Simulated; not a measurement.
# SrSe, a composed functional: a self-consistent calculation at fixed positions

Program: an electronic-structure code (development build), plane waves with its own PAW datasets. The cell matches entry 9008729 of the Crystallography Open Database, at 0.966 times its volume per atom.

## Input

Lengths are in Å, energies in eV and positions fractional. Keys for the starting density, mixing and convergence are left out.

```yaml
crystal:
  lattice:
    - [0.0, 3.07883907, 3.07883907]
    - [3.07883907, 0.0, 3.07883907]
    - [3.07883907, 3.07883907, 0.0]
  atoms:
    - { symbol: Sr, position: [0.0, 0.0, 0.0] }
    - { symbol: Se, position: [0.5, 0.5, 0.5] }
kpoints:
  mp_grid: { grid: [5, 5, 5], shift: [0.0, 0.0, 0.0] }
magnetization:
  spin_polarized: false
scf:
  occupations: { method: gaussian, width: 0.0915 }
  lower_state_search: "off"
hamiltonian:
  pseudopotentials: { kind: paw }
  xc: { exchange: b88, correlation: pbe }
basis:
  ecutwfc: 420
```

## Result

- Free energy: -9041.8414 eV per cell, -4520.9207 eV per atom (its zero depends on the PAW datasets)
- Energy extrapolated to zero smearing: -9041.8414 eV per cell
- Valence electrons: 26
- k-points at the start of the run: 10
- Spin: not polarised

Electrons near each atom are the smooth valence density's integral over a sphere (radii in Å: Sr 1.40, Se 1.40). The spheres may overlap, only waves up to 11 Å⁻¹ are summed, and the values aren't ionic charges.

| Atom | Electrons |
|---|---|
| Sr 1 | 8.06 |
| Se 2 | 15.19 |

Long-wave Fourier components of the smooth valence density, as its integral over the cell times exp(-iG·r), in electrons:

| h k l | d, Å | Re | Im |
|---|---|---|---|
| 0 0 1 | 3.555 | -6.60 | 0.00 |
| 0 1 0 | 3.555 | -6.60 | 0.00 |
| 1 0 0 | 3.555 | -6.60 | 0.00 |
| 1 1 1 | 3.555 | -6.60 | 0.00 |
| 0 1 1 | 3.079 | 16.0 | 0.00 |
| 1 0 1 | 3.079 | 16.0 | 0.00 |
| 1 1 0 | 3.079 | 16.0 | 0.00 |
| 0 1 -1 | 2.177 | 11.2 | 0.00 |
| 1 0 -1 | 2.177 | 11.2 | 0.00 |
| 1 1 2 | 2.177 | 11.2 | 0.00 |
| 1 2 1 | 2.177 | 11.2 | 0.00 |
| 1 -1 0 | 2.177 | 11.2 | 0.00 |
| 2 1 1 | 2.177 | 11.2 | 0.00 |
| 0 1 2 | 1.857 | -5.22 | 0.00 |

This state isn't known to be the ground state.
